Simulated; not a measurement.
# TlHgS2, r2SCAN: a self-consistent calculation at fixed positions

Program: an electronic-structure code (development build), plane waves with its own PAW datasets. The cell is a known structure type with other elements put in, then strained and with its atoms displaced. It was generated, and needn't be a real material.

## Input

Lengths are in Å, energies in eV and positions fractional. Keys for the starting density, mixing and convergence are left out.

```yaml
crystal:
  lattice:
    - [2.071408, 3.576143, -0.023679]
    - [-2.051758, 3.564799, -0.032255]
    - [0.008685, -2.437682, 7.290651]
  atoms:
    - { symbol: Tl, position: [0.492971, 0.567055, 0.522857] }
    - { symbol: Hg, position: [0.946052, 0.055435, 0.014073] }
    - { symbol: S, position: [0.235439, 0.246499, 0.843337] }
    - { symbol: S, position: [0.708288, 0.758438, 0.195339] }
kpoints:
  mp_grid: { grid: [5, 5, 3], shift: [0.5, 0.0, 0.5] }
magnetization:
  spin_polarized: false
scf:
  occupations: { method: fermi_dirac }
  lower_state_search: "off"
hamiltonian:
  pseudopotentials: { kind: paw }
  xc: r2scan
basis:
  ecutwfc: 500
```

## Result

- Free energy: -27098.0561 eV per cell, -6774.5140 eV per atom (its zero depends on the PAW datasets)
- Energy extrapolated to zero smearing: -27098.0012 eV per cell
- Valence electrons: 45
- k-points at the start of the run: 38
- Spin: not polarised

Electrons near each atom are the smooth valence density's integral over a sphere (radii in Å: Tl 1.40, Hg 1.40, S 1.32). The spheres may overlap, only waves up to 11 Å⁻¹ are summed, and the values aren't ionic charges.

| Atom | Electrons |
|---|---|
| Tl 1 | 11.10 |
| Hg 2 | 18.53 |
| S 3 | 5.19 |
| S 4 | 5.13 |

Long-wave Fourier components of the smooth valence density, as its integral over the cell times exp(-iG·r), in electrons:

| h k l | d, Å | Re | Im |
|---|---|---|---|
| 0 0 1 | 7.271 | 11.6 | -0.56 |
| 0 0 2 | 3.636 | 17.9 | -3.81 |
| 1 1 -1 | 3.532 | 3.54 | 2.22 |
| 1 0 0 | 3.530 | 4.65 | 4.19 |
| 0 1 0 | 3.509 | 6.08 | -1.49 |
| 1 0 -1 | 3.405 | 14.5 | 5.39 |
| 0 1 -1 | 3.398 | 15.2 | -6.23 |
| 1 1 0 | 3.377 | 14.7 | -3.99 |
| 1 1 -2 | 3.009 | 22.4 | 2.81 |
| 1 0 1 | 2.986 | 23.3 | 2.63 |
| 0 1 1 | 2.967 | 21.5 | -9.49 |
| 0 1 -2 | 2.775 | 1.62 | -1.98 |
| 1 0 -2 | 2.773 | 1.11 | 2.35 |
| 1 1 1 | 2.742 | 3.95 | 1.90 |

This state isn't known to be the ground state.
